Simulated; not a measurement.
# Th2TeN2, a composed functional: a self-consistent calculation at fixed positions

Program: an electronic-structure code (development build), plane waves with its own PAW datasets. The cell is strained, with displaced atoms. It was generated, and needn't be a real material.

## Input

Lengths are in Å, energies in eV and positions fractional. Keys for the starting density, mixing and convergence are left out.

```yaml
crystal:
  lattice:
    - [0.087885, 4.176929, 0.001403]
    - [4.262333, 0.087885, -0.043858]
    - [2.244819, 2.130178, -6.613407]
  atoms:
    - { symbol: Th, position: [0.369561, 0.330778, 0.316194] }
    - { symbol: Th, position: [0.65454, 0.558232, 0.710004] }
    - { symbol: Te, position: [0.056927, 0.053213, 0.994915] }
    - { symbol: "N", position: [0.223014, 0.731033, 0.494751] }
    - { symbol: "N", position: [0.686024, 0.214028, 0.515272] }
kpoints:
  mp_grid: { grid: [5, 5, 3], shift: [0.5, 0.0, 0.5] }
magnetization:
  spin_polarized: false
scf:
  occupations: { method: gaussian, width: 0.0179 }
  lower_state_search: "off"
hamiltonian:
  pseudopotentials: { kind: paw }
  xc:
    exchange: { pbe: { weight: 1.0, kappa: 0.912, mu: 0.2263 } }
    correlation: lyp
basis:
  ecutwfc: 420
```

## Result

- Free energy: -34227.4300 eV per cell, -6845.4860 eV per atom (its zero depends on the PAW datasets)
- Energy extrapolated to zero smearing: -34227.4300 eV per cell
- Valence electrons: 50
- k-points at the start of the run: 38
- Spin: not polarised

Electrons near each atom are the smooth valence density's integral over a sphere (radii in Å: Th 1.40, Te 1.40, N 1.02). The spheres may overlap, only waves up to 11 Å⁻¹ are summed, and the values aren't ionic charges.

| Atom | Electrons |
|---|---|
| Th 1 | 8.65 |
| Th 2 | 8.57 |
| Te 3 | 14.28 |
| N 4 | 4.84 |
| N 5 | 4.93 |

Long-wave Fourier components of the smooth valence density, as its integral over the cell times exp(-iG·r), in electrons:

| h k l | d, Å | Re | Im |
|---|---|---|---|
| 0 0 1 | 6.591 | -1.48 | 1.25 |
| 0 1 1 | 4.078 | 7.01 | -4.79 |
| 0 1 0 | 4.028 | 2.88 | -6.99 |
| 1 0 0 | 3.981 | 2.49 | -3.83 |
| 1 0 1 | 3.978 | 5.19 | -2.62 |
| 0 0 2 | 3.296 | 10.7 | 1.39 |
| 0 1 2 | 3.091 | 16.9 | -1.17 |
| 1 1 1 | 3.045 | 8.48 | -7.41 |
| 1 0 -1 | 3.028 | 17.5 | -3.21 |
| 0 1 -1 | 3.027 | 14.3 | -0.76 |
| 1 0 2 | 3.024 | 16.7 | -4.56 |
| 1 -1 0 | 2.921 | 8.85 | -4.02 |
| 1 1 2 | 2.779 | 9.36 | -2.99 |
| 1 1 0 | 2.750 | 12.3 | -2.64 |

This state isn't known to be the ground state.
